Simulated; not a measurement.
# InHg, r2SCAN: a self-consistent calculation at fixed positions

Program: an electronic-structure code (development build), plane waves with its own PAW datasets. The cell matches entry 2106113 of the Crystallography Open Database, at 0.987 times its volume per atom.

## Input

Lengths are in Å, energies in eV and positions fractional. Keys for the starting density, mixing and convergence are left out.

```yaml
crystal:
  lattice:
    - [1.77809417, 1.02658556, 4.36990038]
    - [-1.77809417, 1.02658556, 4.36990038]
    - [0.0, -2.05317111, 4.36990038]
  atoms:
    - { symbol: In, position: [0.5, 0.5, 0.5] }
    - { symbol: Hg, position: [0.0, 0.0, 0.0] }
kpoints:
  mp_grid: { grid: [6, 6, 6], shift: [0.5, 0.5, 0.5] }
magnetization:
  spin_polarized: false
scf:
  occupations: { method: cold, width: 0.0232 }
  lower_state_search: "off"
hamiltonian:
  pseudopotentials: { kind: paw }
  xc: r2scan
basis:
  ecutwfc: 500
```

## Result

- Free energy: -19439.6591 eV per cell, -9719.8295 eV per atom (its zero depends on the PAW datasets)
- Energy extrapolated to zero smearing: -19439.6590 eV per cell
- Valence electrons: 33
- k-points at the start of the run: 28
- Spin: not polarised

Electrons near each atom are the smooth valence density's integral over a sphere (radii in Å: In 1.40, Hg 1.40). The spheres may overlap, only waves up to 11 Å⁻¹ are summed, and the values aren't ionic charges.

| Atom | Electrons |
|---|---|
| In 1 | 11.41 |
| Hg 2 | 18.64 |

Long-wave Fourier components of the smooth valence density, as its integral over the cell times exp(-iG·r), in electrons:

| h k l | d, Å | Re | Im |
|---|---|---|---|
| 1 1 1 | 4.370 | 6.06 | 0.00 |
| 0 1 0 | 2.998 | 4.97 | 0.00 |
| 1 0 0 | 2.998 | 4.97 | 0.00 |
| 0 0 1 | 2.998 | 4.97 | 0.00 |
| 1 1 0 | 2.787 | 18.8 | 0.00 |
| 0 1 1 | 2.787 | 18.8 | 0.00 |
| 1 0 1 | 2.787 | 18.8 | 0.00 |
| 1 2 1 | 2.244 | 14.7 | 0.00 |
| 2 1 1 | 2.244 | 14.7 | 0.00 |
| 1 1 2 | 2.244 | 14.7 | 0.00 |
| 2 2 2 | 2.185 | 14.1 | 0.00 |
| 2 2 1 | 1.996 | 2.97 | 0.00 |
| 1 2 2 | 1.996 | 2.97 | 0.00 |
| 2 1 2 | 1.996 | 2.97 | 0.00 |

This state isn't known to be the ground state.
